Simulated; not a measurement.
# Al2LuSi2, a composed functional: a self-consistent calculation at fixed positions

Program: an electronic-structure code (development build), plane waves with its own PAW datasets. The cell is a known structure type with other elements put in, at an estimated volume. It was generated, and needn't be a real material.

## Input

Lengths are in Å, energies in eV and positions fractional. Keys for the starting density, mixing and convergence are left out.

```yaml
crystal:
  lattice:
    - [4.030744, 0.0, 0.0]
    - [-2.015372, 3.490731, 0.0]
    - [0.0, 0.0, 6.409465]
  atoms:
    - { symbol: Al, position: [0.3333, 0.6667, 0.6415] }
    - { symbol: Al, position: [0.6667, 0.3333, 0.3585] }
    - { symbol: Lu, position: [0.0, 0.0, 0.0] }
    - { symbol: Si, position: [0.3333, 0.6667, 0.25137] }
    - { symbol: Si, position: [0.6667, 0.3333, 0.74863] }
kpoints:
  mp_grid: { grid: [3, 3, 2], shift: [0, 0, 0] }
magnetization:
  spin_polarized: false
scf:
  occupations: { method: fermi_dirac }
hamiltonian:
  pseudopotentials: { kind: paw }
  xc:
    exchange: pbe
    correlation: pbe
    exx: { coeff: 0.337, omega: 0.318 }
basis:
  ecutwfc: 420
```

## Result

The hybrid ran on the mesh above. Its free energy and density were then corrected to a 5×5×3 mesh, by adding the change that a PBE run showed between the two meshes.

- Free energy: -17082.6484 eV per cell, -3416.5297 eV per atom (its zero depends on the PAW datasets)
- Valence electrons: 39
- k-points at the start of the run: 8
- Spin: not polarised

Electrons near each atom are the smooth valence density's integral over a sphere (radii in Å: Al 1.40, Lu 1.40, Si 1.40). The spheres may overlap, only waves up to 11 Å⁻¹ are summed, and the values aren't ionic charges.

| Atom | Electrons |
|---|---|
| Al 1 | 2.35 |
| Al 2 | 2.35 |
| Lu 3 | 22.95 |
| Si 4 | 3.72 |
| Si 5 | 3.72 |

Long-wave Fourier components of the smooth valence density, as its integral over the cell times exp(-iG·r), in electrons:

| h k l | d, Å | Re | Im |
|---|---|---|---|
| 0 0 1 | 6.410 | 19.9 | 0.00 |
| 0 1 0 | 3.491 | 16.1 | 0.00 |
| 1 0 0 | 3.491 | 16.1 | 0.00 |
| 1 -1 0 | 3.491 | 16.1 | 0.00 |
| 0 0 2 | 3.205 | 14.8 | 0.00 |
| 0 1 1 | 3.066 | 19.1 | 0.00 |
| 0 1 -1 | 3.066 | 16.4 | 0.00 |
| 1 0 1 | 3.066 | 16.4 | 0.00 |
| 1 0 -1 | 3.066 | 19.1 | 0.00 |
| 1 -1 1 | 3.066 | 19.1 | 0.00 |
| 1 -1 -1 | 3.066 | 16.4 | 0.00 |
| 0 1 2 | 2.361 | 15.0 | 0.00 |
| 0 1 -2 | 2.361 | 15.0 | 0.00 |
| 1 0 2 | 2.361 | 15.0 | 0.00 |

This state isn't known to be the ground state.
